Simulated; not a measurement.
# Ba2CaOsO6, LDA: a self-consistent calculation at fixed positions

Program: an electronic-structure code (development build), plane waves with its own PAW datasets. The cell is disordered. It was generated, and needn't be a real material.

## Input

Lengths are in Å, energies in eV and positions fractional. Keys for the starting density, mixing and convergence are left out.

```yaml
crystal:
  lattice:
    - [5.777279, -0.140492, -0.548956]
    - [-1.119698, 5.576209, 0.622778]
    - [0.264654, -0.092285, 5.158291]
  atoms:
    - { symbol: Ba, position: [0.881125, 0.018261, 0.087498] }
    - { symbol: Ba, position: [0.494111, 0.410039, 0.947512] }
    - { symbol: Ca, position: [0.173062, 0.622561, 0.377489] }
    - { symbol: Os, position: [0.303289, 0.868822, 0.849853] }
    - { symbol: O, position: [0.359578, 0.105568, 0.488975] }
    - { symbol: O, position: [0.580151, 0.730074, 0.538186] }
    - { symbol: O, position: [0.964973, 0.601953, 0.958895] }
    - { symbol: O, position: [0.978048, 0.079343, 0.585783] }
    - { symbol: O, position: [0.750206, 0.596932, 0.352481] }
    - { symbol: O, position: [0.629105, 0.310379, 0.481126] }
kpoints:
  mp_grid: { grid: [3, 3, 4], shift: [0.5, 0.0, 0.0] }
magnetization:
  spin_polarized: false
scf:
  occupations: { method: gaussian, width: 0.0174 }
  lower_state_search: "off"
hamiltonian:
  pseudopotentials: { kind: paw }
  xc: lda
basis:
  ecutwfc: 420
```

## Result

- Free energy: -27771.1310 eV per cell, -2777.1131 eV per atom (its zero depends on the PAW datasets)
- Energy extrapolated to zero smearing: -27771.1302 eV per cell
- Valence electrons: 82
- k-points at the start of the run: 19
- Spin: not polarised

Electrons near each atom are the smooth valence density's integral over a sphere (radii in Å: Ba 1.40, Ca 1.40, Os 1.40, O 0.95). The spheres may overlap, only waves up to 11 Å⁻¹ are summed, and the values aren't ionic charges.

| Atom | Electrons |
|---|---|
| Ba 1 | 7.42 |
| Ba 2 | 7.45 |
| Ca 3 | 8.52 |
| Os 4 | 14.57 |
| O 5 | 5.37 |
| O 6 | 5.40 |
| O 7 | 5.47 |
| O 8 | 5.35 |
| O 9 | 5.44 |
| O 10 | 5.37 |

Long-wave Fourier components of the smooth valence density, as its integral over the cell times exp(-iG·r), in electrons:

| h k l | d, Å | Re | Im |
|---|---|---|---|
| 1 0 0 | 5.649 | -3.66 | -5.30 |
| 0 1 0 | 5.555 | 2.03 | 11.8 |
| 0 0 1 | 5.147 | -4.83 | 4.08 |
| 1 -1 0 | 4.502 | -4.63 | -11.9 |
| 0 1 1 | 3.922 | -0.61 | 14.2 |
| 1 0 -1 | 3.853 | -3.97 | 1.34 |
| 1 0 1 | 3.758 | 14.1 | -8.83 |
| 0 1 -1 | 3.644 | 3.08 | -4.90 |
| 1 1 0 | 3.577 | 9.55 | -5.47 |
| 1 -1 -1 | 3.531 | -5.60 | 1.98 |
| 1 -1 1 | 3.263 | -2.74 | -5.12 |
| 1 1 1 | 2.982 | 11.2 | 7.84 |
| 1 1 -1 | 2.895 | -7.06 | -1.08 |
| 2 0 0 | 2.825 | -1.28 | 3.87 |

This state isn't known to be the ground state.
